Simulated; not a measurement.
# Bi2K6, a composed functional: a self-consistent calculation at fixed positions

Program: an electronic-structure code (development build), plane waves with its own PAW datasets. The cell is a known structure type with other elements put in, at an estimated volume. It was generated, and needn't be a real material.

## Input

Lengths are in Å, energies in eV and positions fractional. Keys for the starting density, mixing and convergence are left out.

```yaml
crystal:
  lattice:
    - [6.198226, 0.0, 0.0]
    - [-3.099113, 5.367826, 0.0]
    - [0.0, 0.0, 10.984558]
  atoms:
    - { symbol: Bi, position: [0.3333, 0.6667, 0.25] }
    - { symbol: Bi, position: [0.6666, 0.3333, 0.75] }
    - { symbol: K, position: [0.0, 0.0, 0.25] }
    - { symbol: K, position: [0.0, 0.0, 0.75] }
    - { symbol: K, position: [0.3333, 0.6667, 0.583] }
    - { symbol: K, position: [0.6666, 0.3333, 0.083] }
    - { symbol: K, position: [0.3333, 0.6667, 0.917] }
    - { symbol: K, position: [0.6667, 0.3334, 0.417] }
kpoints:
  mp_grid: { grid: [2, 2, 1], shift: [0, 0, 0] }
magnetization:
  spin_polarized: false
scf:
  occupations: { method: fermi_dirac, width: 0.1154 }
hamiltonian:
  pseudopotentials: { kind: paw }
  xc: { preset: r2scan0, exx: 0.198 }
basis:
  ecutwfc: 500
```

## Result

The hybrid ran on the mesh above. Its free energy and density were then corrected to a 4×4×2 mesh, by adding the change that an r2SCAN run showed between the two meshes.

- Free energy: -34076.8757 eV per cell, -4259.6095 eV per atom (its zero depends on the PAW datasets)
- Valence electrons: 84
- k-points at the start of the run: 4
- Spin: not polarised

Electrons near each atom are the smooth valence density's integral over a sphere (radii in Å: Bi 1.40, K 1.40). The spheres may overlap, only waves up to 11 Å⁻¹ are summed, and the values aren't ionic charges.

| Atom | Electrons |
|---|---|
| Bi 1 | 12.90 |
| Bi 2 | 12.90 |
| K 3 | 7.84 |
| K 4 | 7.84 |
| K 5 | 7.82 |
| K 6 | 7.82 |
| K 7 | 7.82 |
| K 8 | 7.82 |

Long-wave Fourier components of the smooth valence density, as its integral over the cell times exp(-iG·r), in electrons:

| h k l | d, Å | Re | Im |
|---|---|---|---|
| 0 0 2 | 5.492 | -25.1 | 0.00 |
| 0 1 0 | 5.368 | -12.5 | 0.00 |
| 1 0 0 | 5.368 | -12.5 | -0.01 |
| 1 -1 0 | 5.368 | -12.5 | -0.01 |
| 0 1 1 | 4.823 | 8.57 | 0.00 |
| 0 1 -1 | 4.823 | -8.56 | 0.00 |
| 1 0 1 | 4.823 | -8.57 | -0.01 |
| 1 0 -1 | 4.823 | 8.56 | 0.00 |
| 1 -1 1 | 4.823 | 8.57 | 0.00 |
| 1 -1 -1 | 4.823 | -8.57 | 0.00 |
| 0 1 2 | 3.839 | -8.32 | 0.00 |
| 0 1 -2 | 3.839 | -8.32 | 0.00 |
| 1 0 2 | 3.839 | -8.32 | 0.00 |
| 1 0 -2 | 3.839 | -8.31 | 0.00 |

This state isn't known to be the ground state.
